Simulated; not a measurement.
# Cl12Br2Al2, LDA: a self-consistent calculation at fixed positions

Program: an electronic-structure code (development build), plane waves with its own PAW datasets. The cell is a known structure type with other elements put in, then strained and with its atoms displaced. It was generated, and needn't be a real material.

## Input

Lengths are in Å, energies in eV and positions fractional. Keys for the starting density, mixing and convergence are left out.

```yaml
crystal:
  lattice:
    - [6.528305, -0.193955, -0.103682]
    - [-0.30887, 10.715831, 0.150438]
    - [-1.002045, 0.109445, 5.879915]
  atoms:
    - { symbol: Cl, position: [0.019847, 0.379797, 0.764442] }
    - { symbol: Cl, position: [0.033827, 0.866391, 0.228396] }
    - { symbol: Cl, position: [0.537077, 0.090855, 0.232353] }
    - { symbol: Cl, position: [0.510552, 0.591115, 0.773246] }
    - { symbol: Cl, position: [0.68549, 0.467883, 0.311256] }
    - { symbol: Cl, position: [0.349284, 0.988264, 0.716057] }
    - { symbol: Br, position: [0.243101, 0.264315, 0.977009] }
    - { symbol: Br, position: [0.790177, 0.743655, 0.011578] }
    - { symbol: Cl, position: [0.469365, 0.264651, 0.662696] }
    - { symbol: Cl, position: [0.554128, 0.764387, 0.332414] }
    - { symbol: Cl, position: [0.819486, 0.044916, 0.671881] }
    - { symbol: Cl, position: [0.20549, 0.542288, 0.283724] }
    - { symbol: Al, position: [0.473722, 0.107091, 0.566975] }
    - { symbol: Al, position: [0.511552, 0.598153, 0.39571] }
    - { symbol: Cl, position: [0.022519, 0.210722, 0.280628] }
    - { symbol: Cl, position: [0.980053, 0.695919, 0.718398] }
kpoints:
  mp_grid: { grid: [3, 2, 3], shift: [0.5, 0.0, 0.5] }
magnetization:
  spin_polarized: false
scf:
  occupations: { method: fermi_dirac }
  lower_state_search: "off"
hamiltonian:
  pseudopotentials: { kind: paw }
  xc: lda
basis:
  ecutwfc: 420
```

## Result

- Free energy: -18948.0008 eV per cell, -1184.2500 eV per atom (its zero depends on the PAW datasets)
- Energy extrapolated to zero smearing: -18947.9722 eV per cell
- Valence electrons: 104
- k-points at the start of the run: 10
- Spin: not polarised

Electrons near each atom are the smooth valence density's integral over a sphere (radii in Å: Cl 1.28, Br 1.40, Al 1.40). The spheres may overlap, only waves up to 11 Å⁻¹ are summed, and the values aren't ionic charges.

| Atom | Electrons |
|---|---|
| Cl 1 | 6.10 |
| Cl 2 | 6.05 |
| Cl 3 | 6.21 |
| Cl 4 | 6.18 |
| Cl 5 | 6.30 |
| Cl 6 | 6.44 |
| Br 7 | 5.93 |
| Br 8 | 5.89 |
| Cl 9 | 6.41 |
| Cl 10 | 6.38 |
| Cl 11 | 6.13 |
| Cl 12 | 6.28 |
| Al 13 | 4.27 |
| Al 14 | 3.86 |
| Cl 15 | 5.96 |
| Cl 16 | 5.99 |

Long-wave Fourier components of the smooth valence density, as its integral over the cell times exp(-iG·r), in electrons:

| h k l | d, Å | Re | Im |
|---|---|---|---|
| 0 1 0 | 10.699 | -1.79 | -0.85 |
| 1 0 0 | 6.411 | -3.64 | 0.50 |
| 0 0 1 | 5.862 | -5.41 | -0.39 |
| 1 -1 0 | 5.632 | 8.52 | -0.41 |
| 1 1 0 | 5.376 | -10.3 | 2.22 |
| 0 2 0 | 5.349 | -4.30 | -8.96 |
| 0 1 1 | 5.200 | 3.19 | 2.53 |
| 0 1 -1 | 5.084 | -5.47 | 0.31 |
| 1 0 -1 | 4.782 | 4.90 | -2.10 |
| 1 -1 -1 | 4.469 | 2.29 | 0.09 |
| 1 1 -1 | 4.270 | -4.29 | 5.96 |
| 1 -2 0 | 4.219 | -9.17 | -10.4 |
| 0 2 1 | 4.005 | -5.64 | 4.05 |
| 1 2 0 | 4.005 | -3.79 | 10.1 |

This state isn't known to be the ground state.
